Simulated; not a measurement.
# RhY, PBE: a self-consistent calculation at fixed positions

Program: an electronic-structure code (development build), plane waves with its own PAW datasets. The cell is a known structure type with other elements put in, then strained and with its atoms displaced. It was generated, and needn't be a real material.

## Input

Lengths are in Å, energies in eV and positions fractional. Keys for the starting density, mixing and convergence are left out.

```yaml
crystal:
  lattice:
    - [3.388274, -0.009743, 0.004904]
    - [-0.009743, 3.362208, 0.008343]
    - [0.004904, 0.008343, 3.374507]
  atoms:
    - { symbol: Rh, position: [0.007092, 0.022832, 0.006464] }
    - { symbol: "Y", position: [0.499964, 0.476043, 0.521968] }
kpoints:
  mp_grid: { grid: [5, 5, 5], shift: [0.0, 0.0, 0.0] }
magnetization:
  spin_polarized: false
scf:
  occupations: { method: fermi_dirac, width: 0.0228 }
  lower_state_search: "off"
hamiltonian:
  pseudopotentials: { kind: paw }
  xc: pbe
basis:
  ecutwfc: 420
```

## Result

- Free energy: -10253.2428 eV per cell, -5126.6214 eV per atom (its zero depends on the PAW datasets)
- Energy extrapolated to zero smearing: -10253.2428 eV per cell
- Valence electrons: 28
- k-points at the start of the run: 63
- Spin: not polarised

Electrons near each atom are the smooth valence density's integral over a sphere (radii in Å: Rh 1.40, Y 1.40). The spheres may overlap, only waves up to 11 Å⁻¹ are summed, and the values aren't ionic charges.

| Atom | Electrons |
|---|---|
| Rh 1 | 16.31 |
| Y 2 | 9.07 |

Long-wave Fourier components of the smooth valence density, as its integral over the cell times exp(-iG·r), in electrons:

| h k l | d, Å | Re | Im |
|---|---|---|---|
| 1 0 0 | 3.388 | 5.81 | -0.53 |
| 0 0 1 | 3.374 | 5.85 | 0.35 |
| 0 1 0 | 3.362 | 5.73 | -2.60 |
| 1 0 1 | 2.394 | 12.3 | -1.26 |
| 1 -1 0 | 2.393 | 12.3 | 0.27 |
| 0 1 1 | 2.388 | 12.2 | -1.51 |
| 1 0 -1 | 2.388 | 12.3 | 0.49 |
| 1 1 0 | 2.380 | 12.1 | -1.01 |
| 0 1 -1 | 2.376 | 12.1 | 0.21 |
| 1 -1 -1 | 1.954 | 3.56 | 0.92 |
| 1 -1 1 | 1.951 | 3.72 | 1.14 |
| 1 1 1 | 1.950 | 3.45 | -1.47 |
| 1 1 -1 | 1.940 | 3.63 | -1.68 |
| 2 0 0 | 1.694 | 6.79 | -0.44 |

This state isn't known to be the ground state.
